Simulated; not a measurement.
# S4Sb2Ag2, PBE: a self-consistent calculation at fixed positions

Program: an electronic-structure code (development build), plane waves with its own PAW datasets. The cell is a known structure type with other elements put in, then strained and with its atoms displaced. It was generated, and needn't be a real material.

## Input

Lengths are in Å, energies in eV and positions fractional. Keys for the starting density, mixing and convergence are left out.

```yaml
crystal:
  lattice:
    - [1.821065, 3.35689, 0.031863]
    - [-1.940766, 3.426, -0.060481]
    - [0.349603, -0.062552, 14.844891]
  atoms:
    - { symbol: S, position: [0.315685, 0.3601, 0.105425] }
    - { symbol: S, position: [0.64273, 0.679997, 0.593927] }
    - { symbol: S, position: [0.369306, 0.331953, 0.424929] }
    - { symbol: S, position: [0.613877, 0.670005, 0.911388] }
    - { symbol: Sb, position: [0.973433, 0.041186, 0.990565] }
    - { symbol: Sb, position: [0.971814, 0.005266, 0.486311] }
    - { symbol: Ag, position: [0.251915, 0.380897, 0.251871] }
    - { symbol: Ag, position: [0.67364, 0.664972, 0.744307] }
kpoints:
  mp_grid: { grid: [6, 5, 2], shift: [0.0, 0.0, 0.0] }
magnetization:
  spin_polarized: false
scf:
  occupations: { method: fermi_dirac }
  lower_state_search: "off"
hamiltonian:
  pseudopotentials: { kind: paw }
  xc: pbe
basis:
  ecutwfc: 420
```

## Result

- Free energy: -31755.8458 eV per cell, -3969.4807 eV per atom (its zero depends on the PAW datasets)
- Energy extrapolated to zero smearing: -31755.8297 eV per cell
- Valence electrons: 92
- k-points at the start of the run: 32
- Spin: not polarised

Electrons near each atom are the smooth valence density's integral over a sphere (radii in Å: S 1.32, Sb 1.40, Ag 1.40). The spheres may overlap, only waves up to 11 Å⁻¹ are summed, and the values aren't ionic charges.

| Atom | Electrons |
|---|---|
| S 1 | 5.44 |
| S 2 | 5.43 |
| S 3 | 5.72 |
| S 4 | 5.55 |
| Sb 5 | 13.12 |
| Sb 6 | 13.35 |
| Ag 7 | 18.08 |
| Ag 8 | 18.07 |

Long-wave Fourier components of the smooth valence density, as the integral over the cell of the density times exp(-iG·r), in electrons:

| h k l | d, Å | Re | Im |
|---|---|---|---|
| 0 0 1 | 14.832 | -1.34 | -0.31 |
| 0 0 2 | 7.416 | 0.06 | 1.85 |
| 0 0 3 | 4.944 | 0.40 | -0.54 |
| 0 0 4 | 3.708 | 39.1 | 9.21 |
| 1 1 0 | 3.390 | -1.65 | -1.05 |
| 0 1 0 | 3.337 | -4.32 | 0.13 |
| 1 1 -1 | 3.310 | -26.9 | -4.43 |
| 1 1 1 | 3.299 | 28.3 | -0.73 |
| 0 1 -1 | 3.288 | 25.8 | -4.94 |
| 1 0 0 | 3.237 | 4.77 | 1.06 |
| 0 1 1 | 3.224 | -26.0 | 1.22 |
| 1 0 1 | 3.188 | -28.8 | -7.40 |
| 1 0 -1 | 3.138 | 29.9 | 5.88 |
| 0 1 -2 | 3.097 | 29.9 | -8.07 |

This state isn't known to be the ground state.
